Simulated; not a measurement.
# AsPZrH2O6, r2SCAN: a self-consistent calculation at fixed positions

Program: an electronic-structure code (development build), plane waves with its own PAW datasets. The cell is a crystal's, with a point defect. It was generated, and needn't be a real material.

## Input

Lengths are in Å, energies in eV and positions fractional. Keys for the starting density, mixing and convergence are left out.

```yaml
crystal:
  lattice:
    - [5.6283, -0.07714, 0.114201]
    - [-2.880956, 4.697195, -0.161464]
    - [0.117594, -0.12409, 5.487088]
  atoms:
    - { symbol: As, position: [0.349857, 0.660826, 0.303228] }
    - { symbol: P, position: [0.658015, 0.307415, 0.733794] }
    - { symbol: Zr, position: [0.98255, 0.002389, 0.000524] }
    - { symbol: H, position: [0.335164, 0.674412, 0.562298] }
    - { symbol: H, position: [0.669033, 0.332541, 0.436152] }
    - { symbol: O, position: [0.183302, 0.817387, 0.19341] }
    - { symbol: O, position: [0.194464, 0.371724, 0.221899] }
    - { symbol: O, position: [0.642508, 0.810116, 0.196158] }
    - { symbol: O, position: [0.817205, 0.19454, 0.794999] }
    - { symbol: O, position: [0.823869, 0.635177, 0.789] }
    - { symbol: O, position: [0.374847, 0.195091, 0.784958] }
kpoints:
  mp_grid: { grid: [4, 4, 4], shift: [0.0, 0.0, 0.5] }
magnetization:
  spin_polarized: false
scf:
  occupations: { method: fermi_dirac }
  lower_state_search: "off"
hamiltonian:
  pseudopotentials: { kind: paw }
  xc: r2scan
basis:
  ecutwfc: 500
```

## Result

- Free energy: -13262.9652 eV per cell, -1205.7241 eV per atom (its zero depends on the PAW datasets)
- Energy extrapolated to zero smearing: -13262.9652 eV per cell
- Valence electrons: 70
- k-points at the start of the run: 32
- Spin: not polarised

Electrons near each atom are the smooth valence density's integral over a sphere (radii in Å: As 1.40, P 1.39, Zr 1.40, H 0.66, O 0.95). The spheres may overlap, only waves up to 11 Å⁻¹ are summed, and the values aren't ionic charges.

| Atom | Electrons |
|---|---|
| As 1 | 18.55 |
| P 2 | 10.10 |
| Zr 3 | 10.23 |
| H 4 | 0.78 |
| H 5 | 0.66 |
| O 6 | 5.80 |
| O 7 | 6.41 |
| O 8 | 6.18 |
| O 9 | 6.10 |
| O 10 | 5.98 |
| O 11 | 6.11 |

Long-wave Fourier components of the smooth valence density, as its integral over the cell times exp(-iG·r), in electrons:

| h k l | d, Å | Re | Im |
|---|---|---|---|
| 0 0 1 | 5.480 | 11.7 | -8.57 |
| 1 -1 0 | 4.871 | 3.05 | 9.09 |
| 1 0 0 | 4.757 | 0.27 | -6.30 |
| 0 1 0 | 4.654 | 0.60 | 7.37 |
| 1 -1 1 | 3.751 | 31.1 | -0.80 |
| 0 1 -1 | 3.627 | -10.4 | -6.23 |
| 1 0 1 | 3.614 | -10.0 | 8.67 |
| 1 0 -1 | 3.571 | 30.0 | -0.96 |
| 1 -1 -1 | 3.539 | -12.2 | -4.07 |
| 0 1 1 | 3.472 | 30.2 | 2.69 |
| 2 -1 0 | 2.812 | 8.97 | -1.40 |
| 1 -2 0 | 2.748 | 9.17 | -1.92 |
| 0 0 2 | 2.740 | -23.9 | 4.63 |
| 1 1 0 | 2.686 | 9.07 | 1.02 |

This state isn't known to be the ground state.
